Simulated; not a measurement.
# La4Bi4, revPBE: a self-consistent calculation at fixed positions

Program: an electronic-structure code (development build), plane waves with its own PAW datasets. The cell is a known structure type with other elements put in, at an estimated volume, with no exact symmetry. It was generated, and needn't be a real material.

## Input

Lengths are in Å, energies in eV and positions fractional. Keys for the starting density, mixing and convergence are left out.

```yaml
crystal:
  lattice:
    - [-3.30982138, 0.03960887, 3.24850566]
    - [3.30132618, -6.54988894, 3.16079372]
    - [3.5804957, 6.90827521, 3.59839673]
  atoms:
    - { symbol: La, position: [0.035412, 0.982755, 0.971062] }
    - { symbol: La, position: [0.961795, 0.494022, 0.513109] }
    - { symbol: La, position: [0.492934, 0.011494, 0.497022] }
    - { symbol: La, position: [0.537888, 0.49499, 0.991958] }
    - { symbol: Bi, position: [0.004635, 0.219537, 0.742701] }
    - { symbol: Bi, position: [0.017933, 0.719041, 0.243317] }
    - { symbol: Bi, position: [0.516067, 0.213944, 0.248074] }
    - { symbol: Bi, position: [0.55583, 0.735364, 0.74014] }
kpoints:
  mp_grid: { grid: [4, 3, 3], shift: [0.5, 0.5, 0.5] }
magnetization:
  spin_polarized: false
scf:
  occupations: { method: fermi_dirac }
  lower_state_search: "off"
hamiltonian:
  pseudopotentials: { kind: paw }
  xc: revpbe
basis:
  ecutwfc: 420
```

## Result

- Free energy: -74666.0720 eV per cell, -9333.2590 eV per atom (its zero depends on the PAW datasets)
- Energy extrapolated to zero smearing: -74666.0573 eV per cell
- Valence electrons: 104
- k-points at the start of the run: 18
- Spin: not polarised

Electrons near each atom are the smooth valence density's integral over a sphere (radii in Å: La 1.40, Bi 1.40). The spheres may overlap, only waves up to 11 Å⁻¹ are summed, and the values aren't ionic charges.

| Atom | Electrons |
|---|---|
| La 1 | 8.16 |
| La 2 | 8.17 |
| La 3 | 8.18 |
| La 4 | 8.14 |
| Bi 5 | 13.07 |
| Bi 6 | 12.98 |
| Bi 7 | 13.00 |
| Bi 8 | 13.08 |

Long-wave Fourier components of the smooth valence density, as its integral over the cell times exp(-iG·r), in electrons:

| h k l | d, Å | Re | Im |
|---|---|---|---|
| 0 0 1 | 8.116 | -0.88 | 2.66 |
| 0 1 0 | 7.559 | 1.69 | -0.02 |
| 0 1 -1 | 6.714 | -0.07 | 0.65 |
| 0 1 1 | 4.812 | -0.45 | 2.43 |
| 1 0 0 | 4.636 | 0.51 | 4.88 |
| 0 1 -2 | 4.180 | -2.45 | -3.29 |
| 0 0 2 | 4.058 | -18.2 | -1.39 |
| 1 0 -1 | 4.035 | 3.92 | -3.31 |
| 1 0 1 | 4.016 | -2.76 | 0.73 |
| 1 -1 0 | 3.997 | -0.14 | -5.59 |
| 0 2 -1 | 3.947 | 3.34 | 1.28 |
| 1 1 0 | 3.908 | -3.03 | -2.95 |
| 1 -1 1 | 3.848 | -16.1 | 10.6 |
| 1 1 -1 | 3.784 | -17.5 | -0.88 |

This state isn't known to be the ground state.
